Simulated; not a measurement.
# CuC2N2S2, PBE +U: a self-consistent calculation at fixed positions

Program: an electronic-structure code (development build), plane waves with its own PAW datasets. The cell is strained, with displaced atoms. It was generated, and needn't be a real material.

## Input

Lengths are in Å, energies in eV and positions fractional. Keys for the starting density, mixing and convergence are left out.

```yaml
crystal:
  lattice:
    - [4.199221, 0.062319, 0.106896]
    - [1.863184, 4.995379, 0.120378]
    - [0.738782, 1.152872, 5.935843]
  atoms:
    - { symbol: Cu, position: [0.00421, 0.992131, 0.998915] }
    - { symbol: C, position: [0.220361, 0.528021, 0.769232] }
    - { symbol: C, position: [0.793869, 0.485586, 0.221995] }
    - { symbol: "N", position: [0.846381, 0.281317, 0.164705] }
    - { symbol: "N", position: [0.149815, 0.738642, 0.849905] }
    - { symbol: S, position: [0.293454, 0.228535, 0.705963] }
    - { symbol: S, position: [0.665345, 0.788259, 0.290017] }
kpoints:
  mp_grid: { grid: [5, 4, 3], shift: [0.0, 0.5, 0.0] }
magnetization:
  spin_polarized: true
scf:
  occupations: { method: gaussian, width: 0.0484 }
hamiltonian:
  pseudopotentials: { kind: paw }
  xc: pbe
  hubbard:
    projectors: all-electron-ortho-atomic
    sites:
      - { species: Cu, l: d, u_eff: 5.54 }
      - { species: S, l: p, u_eff: 0.0 }
    v: [{ species: [Cu, S], l: [d, p], v: 1.49, r_cut: 2.848 }]
basis:
  ecutwfc: 420
```

## Result

- Free energy: -9695.5450 eV per cell, -1385.0779 eV per atom (its zero depends on the PAW datasets)
- Energy extrapolated to zero smearing: -9695.5450 eV per cell
- Valence electrons: 49
- k-points at the start of the run: 30
- Spin: collinear
- Total spin moment of the cell: about 1.0 μB

Electrons near each atom are the smooth valence density's integral over a sphere (radii in Å: Cu 1.40, C 1.06, N 1.02, S 1.32). The spheres may overlap, only waves up to 11 Å⁻¹ are summed, and the values aren't ionic charges. The spin moments are the program's own, from other spheres that don't overlap.

| Atom | Electrons | Spin moment, μB |
|---|---|---|
| Cu 1 | 19.36 | 0.42 |
| C 2 | 4.53 | -0.01 |
| C 3 | 4.89 | 0.00 |
| N 4 | 5.40 | 0.04 |
| N 5 | 5.35 | 0.07 |
| S 6 | 5.61 | 0.05 |
| S 7 | 5.64 | 0.06 |

Long-wave Fourier components of the smooth valence density, as the integral over the cell of the density times exp(-iG·r), in electrons:

| h k l | d, Å | Re | Im |
|---|---|---|---|
| 0 0 1 | 5.898 | 20.9 | -0.13 |
| 0 1 0 | 4.864 | 11.1 | 1.11 |
| 0 1 1 | 4.195 | 14.3 | 1.46 |
| 1 0 0 | 3.904 | 19.0 | -0.73 |
| 1 1 0 | 3.729 | 14.1 | -0.41 |
| 1 1 1 | 3.522 | 9.31 | 0.87 |
| 0 1 -1 | 3.426 | 14.5 | 0.96 |
| 1 0 1 | 3.362 | 33.1 | 0.19 |
| 1 0 -1 | 3.159 | 3.55 | -0.85 |
| 0 0 2 | 2.949 | 3.37 | 0.09 |
| 1 1 -1 | 2.878 | 26.8 | -0.13 |
| 0 1 2 | 2.785 | 9.36 | 1.88 |
| 1 -1 0 | 2.637 | 10.3 | -0.81 |
| 1 1 2 | 2.610 | 11.0 | 1.71 |

This state isn't known to be the ground state.
